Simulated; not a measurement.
# PrIr3B2, PBE: a self-consistent calculation at fixed positions

Program: an electronic-structure code (development build), plane waves with its own PAW datasets. The cell is a known structure type with other elements put in, then strained and with its atoms displaced. It was generated, and needn't be a real material.

## Input

Lengths are in Å, energies in eV and positions fractional. Keys for the starting density, mixing and convergence are left out.

```yaml
crystal:
  lattice:
    - [2.735991, 4.786755, 0.007938]
    - [-2.785035, 4.81507, 0.029273]
    - [-0.012129, 0.012214, 3.163517]
  atoms:
    - { symbol: Pr, position: [0.00325, 0.991159, 0.995562] }
    - { symbol: Ir, position: [0.50196, 0.518394, 0.507929] }
    - { symbol: Ir, position: [0.503975, 0.005397, 0.498226] }
    - { symbol: Ir, position: [0.013557, 0.484715, 0.488371] }
    - { symbol: B, position: [0.332865, 0.345591, 0.002028] }
    - { symbol: B, position: [0.663123, 0.650763, 0.022916] }
kpoints:
  mp_grid: { grid: [4, 4, 6], shift: [0.5, 0.0, 0.0] }
magnetization:
  spin_polarized: false
scf:
  occupations: { method: fermi_dirac }
  lower_state_search: "off"
hamiltonian:
  pseudopotentials: { kind: paw }
  xc: pbe
basis:
  ecutwfc: 420
```

## Result

- Free energy: -43055.6304 eV per cell, -7175.9384 eV per atom (its zero depends on the PAW datasets)
- Energy extrapolated to zero smearing: -43055.4336 eV per cell
- Valence electrons: 70
- k-points at the start of the run: 48
- Spin: not polarised

Electrons near each atom are the smooth valence density's integral over a sphere (radii in Å: Pr 1.40, Ir 1.40, B 1.15). The spheres may overlap, only waves up to 11 Å⁻¹ are summed, and the values aren't ionic charges.

| Atom | Electrons |
|---|---|
| Pr 1 | 10.51 |
| Ir 2 | 16.35 |
| Ir 3 | 16.16 |
| Ir 4 | 16.25 |
| B 5 | 3.06 |
| B 6 | 3.13 |

Long-wave Fourier components of the smooth valence density, as the integral over the cell of the density times exp(-iG·r), in electrons:

| h k l | d, Å | Re | Im |
|---|---|---|---|
| 0 1 0 | 4.807 | -6.94 | 0.28 |
| 1 1 0 | 4.801 | -6.48 | -0.82 |
| 1 0 0 | 4.765 | -6.83 | -0.87 |
| 0 0 1 | 3.163 | -22.3 | -0.45 |
| 1 2 0 | 2.781 | -1.86 | 4.64 |
| 1 -1 0 | 2.760 | -1.98 | 2.15 |
| 2 1 0 | 2.757 | -2.04 | 1.40 |
| 0 1 1 | 2.655 | 11.9 | 0.71 |
| 1 1 1 | 2.651 | 12.3 | 2.23 |
| 1 0 -1 | 2.639 | 12.0 | 1.05 |
| 1 1 -1 | 2.632 | 12.3 | -0.54 |
| 1 0 1 | 2.632 | 12.1 | -0.45 |
| 0 1 -1 | 2.630 | 11.7 | 0.00 |
| 0 2 0 | 2.404 | 25.6 | -0.44 |

This state isn't known to be the ground state. Spin polarisation was switched off, and a magnetic state may lie much lower.
